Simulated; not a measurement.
# S4Cr2Cu2, r2SCAN +U: a self-consistent calculation at fixed positions

Program: an electronic-structure code (development build), plane waves with its own PAW datasets. The cell is a known structure type with other elements put in, at an estimated volume. It was generated, and needn't be a real material.

## Input

Lengths are in Å, energies in eV and positions fractional. Keys for the starting density, mixing and convergence are left out.

```yaml
crystal:
  lattice:
    - [1.75777468, 1.01485141, 6.17484622]
    - [-1.75777368, 3.04455424, 0.0]
    - [5.27332205, -1.01485141, -6.17484622]
  atoms:
    - { symbol: S, position: [0.022, 0.739, 0.239] }
    - { symbol: S, position: [0.522, 0.739, 0.739] }
    - { symbol: Cr, position: [0.0, 0.0, 0.0] }
    - { symbol: Cr, position: [0.5, 0.0, 0.5] }
    - { symbol: Cu, position: [0.288, 0.856, 0.856] }
    - { symbol: Cu, position: [0.788, 0.856, 0.356] }
    - { symbol: S, position: [0.478, 0.261, 0.261] }
    - { symbol: S, position: [0.978, 0.261, 0.761] }
kpoints:
  mp_grid: { grid: [4, 6, 3], shift: [0.0, 0.0, 0.5] }
magnetization:
  spin_polarized: true
scf:
  occupations: { method: cold, width: 0.0303 }
hamiltonian:
  pseudopotentials: { kind: paw }
  xc: r2scan
  hubbard:
    projectors: all-electron-ortho-atomic
    sites:
      - { species: Cr, l: d, u: 6.73, j: 0.85 }
      - { species: Cu, l: d, u: 6.27, j: 0.63 }
basis:
  ecutwfc: 500
```

## Result

- Free energy: -23650.2476 eV per cell, -2956.2810 eV per atom (its zero depends on the PAW datasets)
- Energy extrapolated to zero smearing: -23650.2476 eV per cell
- Valence electrons: 90
- k-points at the start of the run: 28
- Spin: collinear
- Total spin moment of the cell: about 6.0 μB

Electrons near each atom are the smooth valence density's integral over a sphere (radii in Å: S 1.32, Cr 1.40, Cu 1.40). The spheres may overlap, only waves up to 11 Å⁻¹ are summed, and the values aren't ionic charges. The spin moments are the program's own, from other spheres that don't overlap.

| Atom | Electrons | Spin moment, μB |
|---|---|---|
| S 1 | 5.53 | -0.19 |
| S 2 | 5.53 | -0.19 |
| Cr 3 | 13.32 | 3.09 |
| Cr 4 | 13.32 | 3.09 |
| Cu 5 | 18.70 | -0.03 |
| Cu 6 | 18.70 | -0.03 |
| S 7 | 5.59 | -0.13 |
| S 8 | 5.59 | -0.13 |

Long-wave Fourier components of the smooth valence density, as its integral over the cell times exp(-iG·r), in electrons:

| h k l | d, Å | Re | Im |
|---|---|---|---|
| 1 0 -1 | 6.175 | -3.27 | -14.5 |
| 2 0 -2 | 3.087 | 28.3 | 22.3 |
| 1 0 1 | 3.004 | 36.0 | -23.0 |
| 0 1 0 | 3.004 | 36.0 | 23.0 |
| 0 1 -2 | 3.004 | 36.0 | -23.0 |
| 0 0 2 | 2.892 | 1.53 | 28.0 |
| 1 1 -1 | 2.892 | 1.53 | -28.0 |
| 1 -1 1 | 2.892 | 1.53 | -28.0 |
| 2 0 0 | 2.544 | -0.21 | 12.4 |
| 1 1 -3 | 2.544 | -0.21 | 12.4 |
| 1 -1 -1 | 2.544 | -0.21 | 12.4 |
| 1 0 -3 | 2.352 | 8.51 | 25.3 |
| 2 1 -2 | 2.352 | 8.51 | 25.3 |
| 2 -1 0 | 2.352 | 8.51 | 25.3 |

This state isn't known to be the ground state.
